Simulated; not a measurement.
# Sc6Os2C8, a composed functional: a self-consistent calculation at fixed positions

Program: an electronic-structure code (development build), plane waves with its own PAW datasets. The cell is a slab in vacuum. It was generated, and needn't be a real material.

## Input

Lengths are in Å, energies in eV and positions fractional. Keys for the starting density, mixing and convergence are left out.

```yaml
crystal:
  lattice:
    - [6.957079, 0.0, 0.0]
    - [-1.521639, -4.341501, 0.0]
    - [0.0, 0.0, 22.93911433]
  atoms:
    - { symbol: Sc, position: [0.114941, 0.55083, 0.4865997] }
    - { symbol: Sc, position: [0.250965, 0.625149, 0.62945387] }
    - { symbol: Sc, position: [0.473815, 0.243434, 0.45906357] }
    - { symbol: Sc, position: [0.767468, 0.878205, 0.51318342] }
    - { symbol: Sc, position: [0.609401, 0.303622, 0.60269839] }
    - { symbol: Sc, position: [0.626228, 0.806547, 0.37054613] }
    - { symbol: Os, position: [0.054276, 0.021476, 0.41192576] }
    - { symbol: Os, position: [0.188491, 0.089405, 0.56136187] }
    - { symbol: C, position: [0.28886, 0.797319, 0.39494014] }
    - { symbol: C, position: [0.955553, 0.638787, 0.57594291] }
    - { symbol: C, position: [0.956176, 0.310661, 0.57630192] }
    - { symbol: C, position: [0.291544, 0.483686, 0.39622931] }
    - { symbol: C, position: [0.814525, 0.568608, 0.43146009] }
    - { symbol: C, position: [0.428471, 0.87568, 0.54036863] }
    - { symbol: C, position: [0.430063, 0.549441, 0.54026221] }
    - { symbol: C, position: [0.809306, 0.251148, 0.43320728] }
kpoints:
  mp_grid: { grid: [3, 4, 1], shift: [0.5, 0.5, 0.0] }
magnetization:
  spin_polarized: false
scf:
  occupations: { method: fermi_dirac, width: 0.0124 }
  lower_state_search: "off"
hamiltonian:
  pseudopotentials: { kind: paw }
  xc: { exchange: r2scan, correlation: pbe }
efield:
  axis: 3
  dipole_correction: true
  amplitude: 0.095
basis:
  ecutwfc: 500
```

## Result

- Free energy: -37647.0322 eV per cell, -2352.9395 eV per atom (its zero depends on the PAW datasets)
- Energy extrapolated to zero smearing: -37647.0296 eV per cell
- Valence electrons: 130
- k-points at the start of the run: 6
- Spin: not polarised

Electrons near each atom are the smooth valence density's integral over a sphere (radii in Å: Sc 1.40, Os 1.40, C 1.06). The spheres may overlap, only waves up to 11 Å⁻¹ are summed, and the values aren't ionic charges.

| Atom | Electrons |
|---|---|
| Sc 1 | 9.73 |
| Sc 2 | 9.51 |
| Sc 3 | 9.64 |
| Sc 4 | 9.62 |
| Sc 5 | 9.46 |
| Sc 6 | 9.48 |
| Os 7 | 14.79 |
| Os 8 | 14.96 |
| C 9 | 3.94 |
| C 10 | 3.96 |
| C 11 | 3.96 |
| C 12 | 3.97 |
| C 13 | 4.02 |
| C 14 | 3.99 |
| C 15 | 4.00 |
| C 16 | 3.99 |

Long-wave Fourier components of the smooth valence density, as its integral over the cell times exp(-iG·r), in electrons:

| h k l | d, Å | Re | Im |
|---|---|---|---|
| 0 0 1 | 22.939 | -112 | -1.12 |
| 0 0 2 | 11.470 | 67.9 | 1.48 |
| 0 0 3 | 7.646 | -18.0 | -0.42 |
| 1 0 0 | 6.566 | 4.94 | -14.5 |
| 1 0 1 | 6.312 | 1.06 | 10.8 |
| 1 0 -1 | 6.312 | -12.7 | 13.6 |
| 0 0 4 | 5.735 | -17.5 | -1.94 |
| 1 0 2 | 5.698 | -2.27 | -3.64 |
| 1 0 -2 | 5.698 | 16.7 | -9.20 |
| 1 0 3 | 4.981 | 0.23 | -3.84 |
| 1 0 -3 | 4.981 | -13.5 | 3.81 |
| 0 0 5 | 4.588 | 29.7 | 4.52 |
| 1 -1 0 | 4.342 | 8.04 | -0.45 |
| 0 1 0 | 4.341 | 6.51 | 0.91 |

This state isn't known to be the ground state.
